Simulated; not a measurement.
# TiSnNi, PBE: a self-consistent calculation at fixed positions

Program: an electronic-structure code (development build), plane waves with its own PAW datasets. The cell is a known structure type with other elements put in, then strained and with its atoms displaced. It was generated, and needn't be a real material.

## Input

Lengths are in Å, energies in eV and positions fractional. Keys for the starting density, mixing and convergence are left out.

```yaml
crystal:
  lattice:
    - [0.016116, 2.949865, 2.941091]
    - [2.964012, 0.0131, 2.944107]
    - [2.969975, 2.958844, 0.007138]
  atoms:
    - { symbol: Ti, position: [0.212181, 0.268685, 0.258702] }
    - { symbol: Sn, position: [0.51468, 0.493737, 0.476847] }
    - { symbol: Ni, position: [0.998945, 0.966372, 0.015224] }
kpoints:
  mp_grid: { grid: [5, 5, 5], shift: [0.5, 0.5, 0.0] }
magnetization:
  spin_polarized: false
scf:
  occupations: { method: fermi_dirac }
  lower_state_search: "off"
hamiltonian:
  pseudopotentials: { kind: paw }
  xc: pbe
basis:
  ecutwfc: 420
```

## Result

- Free energy: -14362.4896 eV per cell, -4787.4965 eV per atom (its zero depends on the PAW datasets)
- Energy extrapolated to zero smearing: -14362.4507 eV per cell
- Valence electrons: 44
- k-points at the start of the run: 63
- Spin: not polarised

Electrons near each atom are the smooth valence density's integral over a sphere (radii in Å: Ti 1.40, Sn 1.40, Ni 1.38). The spheres may overlap, only waves up to 11 Å⁻¹ are summed, and the values aren't ionic charges.

| Atom | Electrons |
|---|---|
| Ti 1 | 11.40 |
| Sn 2 | 12.65 |
| Ni 3 | 17.69 |

Long-wave Fourier components of the smooth valence density, as the integral over the cell of the density times exp(-iG·r), in electrons:

| h k l | d, Å | Re | Im |
|---|---|---|---|
| 1 1 1 | 3.419 | 4.76 | 8.92 |
| 0 0 1 | 3.408 | 4.93 | -10.7 |
| 0 1 0 | 3.398 | 4.09 | -5.25 |
| 1 0 0 | 3.394 | 7.32 | -6.81 |
| 0 1 1 | 2.959 | 14.2 | 4.32 |
| 1 0 1 | 2.948 | 14.3 | -2.12 |
| 1 1 0 | 2.939 | 14.0 | 1.63 |
| 1 1 2 | 2.096 | 21.4 | 1.66 |
| 1 2 1 | 2.089 | 20.8 | 4.01 |
| 2 1 1 | 2.083 | 21.0 | 2.90 |
| 1 0 -1 | 2.082 | 20.9 | 1.27 |
| 1 -1 0 | 2.080 | 20.7 | -1.17 |
| 0 1 -1 | 2.080 | 20.8 | 2.37 |
| 1 2 2 | 1.788 | 4.46 | -3.06 |

This state isn't known to be the ground state. Spin polarisation was switched off, and a magnetic state may lie much lower.
